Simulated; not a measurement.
# NiF3, r2SCAN +U: a self-consistent calculation at fixed positions

Program: an electronic-structure code (development build), plane waves with its own PAW datasets. The cell is a known structure type with other elements put in, at an estimated volume. It was generated, and needn't be a real material.

## Input

Lengths are in Å, energies in eV and positions fractional. Keys for the starting density, mixing and convergence are left out.

```yaml
crystal:
  lattice:
    - [3.78298873, 0.0, 0.0]
    - [0.0, 3.78298873, 0.0]
    - [0.0, 0.0, 3.78298873]
  atoms:
    - { symbol: Ni, position: [0.0, 0.0, 0.0], spin: 3.0 }
    - { symbol: F, position: [0.5, 0.0, 0.0] }
    - { symbol: F, position: [0.0, 0.5, 0.0] }
    - { symbol: F, position: [0.0, 0.0, 0.5] }
kpoints:
  mp_grid: { grid: [5, 5, 5], shift: [0.5, 0.5, 0.5] }
magnetization:
  spin_polarized: true
scf:
  occupations: { method: fermi_dirac, width: 0.0417 }
hamiltonian:
  pseudopotentials: { kind: paw }
  xc: r2scan
  hubbard:
    projectors: all-electron-ortho-atomic
    sites: [{ species: Ni, l: d, u_eff: 4.11 }]
basis:
  ecutwfc: 500
```

## Result

- Free energy: -8271.9610 eV per cell, -2067.9902 eV per atom (its zero depends on the PAW datasets)
- Energy extrapolated to zero smearing: -8271.9587 eV per cell
- Valence electrons: 39
- k-points at the start of the run: 10
- Spin: collinear
- Total spin moment of the cell: about 1.0 μB

Electrons near each atom are the smooth valence density's integral over a sphere (radii in Å: Ni 1.38, F 0.96). The spheres may overlap, only waves up to 11 Å⁻¹ are summed, and the values aren't ionic charges. The spin moments are the program's own, from other spheres that don't overlap.

| Atom | Electrons | Spin moment, μB |
|---|---|---|
| Ni 1 | 18.18 | 1.31 |
| F 2 | 6.70 | -0.13 |
| F 3 | 6.70 | -0.13 |
| F 4 | 6.70 | -0.13 |

Eigenvalues of the Hubbard occupation matrices (spin up; spin down):

- Ni 1 3d: 0.83 0.83 1.00 1.00 1.00; 0.14 0.14 1.00 1.00 1.00

Long-wave Fourier components of the smooth valence density, as the integral over the cell of the density times exp(-iG·r), in electrons:

| h k l | d, Å | Re | Im |
|---|---|---|---|
| 0 0 1 | 3.783 | 20.4 | 0.00 |
| 0 1 0 | 3.783 | 20.4 | 0.00 |
| 1 0 0 | 3.783 | 20.4 | 0.00 |
| 0 1 1 | 2.675 | 7.40 | 0.00 |
| 0 1 -1 | 2.675 | 7.40 | 0.00 |
| 1 0 1 | 2.675 | 7.40 | 0.00 |
| 1 0 -1 | 2.675 | 7.40 | 0.00 |
| 1 1 0 | 2.675 | 7.40 | 0.00 |
| 1 -1 0 | 2.675 | 7.40 | 0.00 |
| 1 1 1 | 2.184 | -1.90 | 0.00 |
| 1 1 -1 | 2.184 | -1.90 | 0.00 |
| 1 -1 1 | 2.184 | -1.90 | 0.00 |
| 1 -1 -1 | 2.184 | -1.90 | 0.00 |
| 0 0 2 | 1.891 | 21.2 | 0.00 |

This state isn't known to be the ground state.
